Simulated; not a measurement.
# Pr3Mg3Pt3, PBE: a self-consistent calculation at fixed positions

Program: an electronic-structure code (development build), plane waves with its own PAW datasets. The cell is a slab in vacuum. It was generated, and needn't be a real material.

## Input

Lengths are in Å, energies in eV and positions fractional. Keys for the starting density, mixing and convergence are left out.

```yaml
crystal:
  lattice:
    - [4.166069, 0.0, 0.0]
    - [-0.110681, -7.69638, 0.0]
    - [0.0, 0.0, 17.209724]
  atoms:
    - { symbol: Pr, position: [0.002251, 0.778617, 0.178204] }
    - { symbol: Pr, position: [0.99554, 0.262338, 0.109671] }
    - { symbol: Pr, position: [0.990308, 0.139881, 0.337088] }
    - { symbol: Mg, position: [0.517535, 0.947317, 0.043783] }
    - { symbol: Mg, position: [0.508459, 0.443554, 0.245959] }
    - { symbol: Mg, position: [0.504355, 0.798727, 0.344854] }
    - { symbol: Pt, position: [0.017688, 0.552896, 0.337826] }
    - { symbol: Pt, position: [0.502331, 0.05558, 0.213092] }
    - { symbol: Pt, position: [0.497459, 0.568856, 0.0898] }
kpoints:
  mp_grid: { grid: [4, 3, 1], shift: [0.0, 0.5, 0.0] }
magnetization:
  spin_polarized: false
scf:
  occupations: { method: fermi_dirac }
  lower_state_search: "off"
hamiltonian:
  pseudopotentials: { kind: paw }
  xc: pbe
basis:
  ecutwfc: 420
```

## Result

- Free energy: -64145.2875 eV per cell, -7127.2542 eV per atom (its zero depends on the PAW datasets)
- Energy extrapolated to zero smearing: -64144.4726 eV per cell
- Valence electrons: 123
- k-points at the start of the run: 7
- Spin: not polarised

Electrons near each atom are the smooth valence density's integral over a sphere (radii in Å: Pr 1.40, Mg 1.40, Pt 1.40). The spheres may overlap, only waves up to 11 Å⁻¹ are summed, and the values aren't ionic charges.

| Atom | Electrons |
|---|---|
| Pr 1 | 10.39 |
| Pr 2 | 10.36 |
| Pr 3 | 10.39 |
| Mg 4 | 8.81 |
| Mg 5 | 8.99 |
| Mg 6 | 8.91 |
| Pt 7 | 16.85 |
| Pt 8 | 16.93 |
| Pt 9 | 16.86 |

Long-wave Fourier components of the smooth valence density, as the integral over the cell of the density times exp(-iG·r), in electrons:

| h k l | d, Å | Re | Im |
|---|---|---|---|
| 0 0 1 | 17.210 | 22.6 | -92.6 |
| 0 0 2 | 8.605 | -30.7 | -14.5 |
| 0 1 0 | 7.696 | -4.24 | 6.82 |
| 0 1 1 | 7.026 | 5.59 | 3.19 |
| 0 1 -1 | 7.026 | -0.92 | -2.81 |
| 0 0 3 | 5.737 | 13.0 | -11.5 |
| 0 1 2 | 5.737 | -5.27 | -0.11 |
| 0 1 -2 | 5.737 | 0.36 | 6.97 |
| 0 1 3 | 4.599 | -0.99 | 17.1 |
| 0 1 -3 | 4.599 | -14.9 | -4.95 |
| 0 0 4 | 4.302 | -17.4 | -24.9 |
| 1 0 0 | 4.166 | -13.9 | 0.58 |
| 1 0 1 | 4.049 | -19.4 | 8.31 |
| 1 0 -1 | 4.049 | -19.6 | -5.78 |

This state isn't known to be the ground state. Spin polarisation was switched off, and a magnetic state may lie much lower.
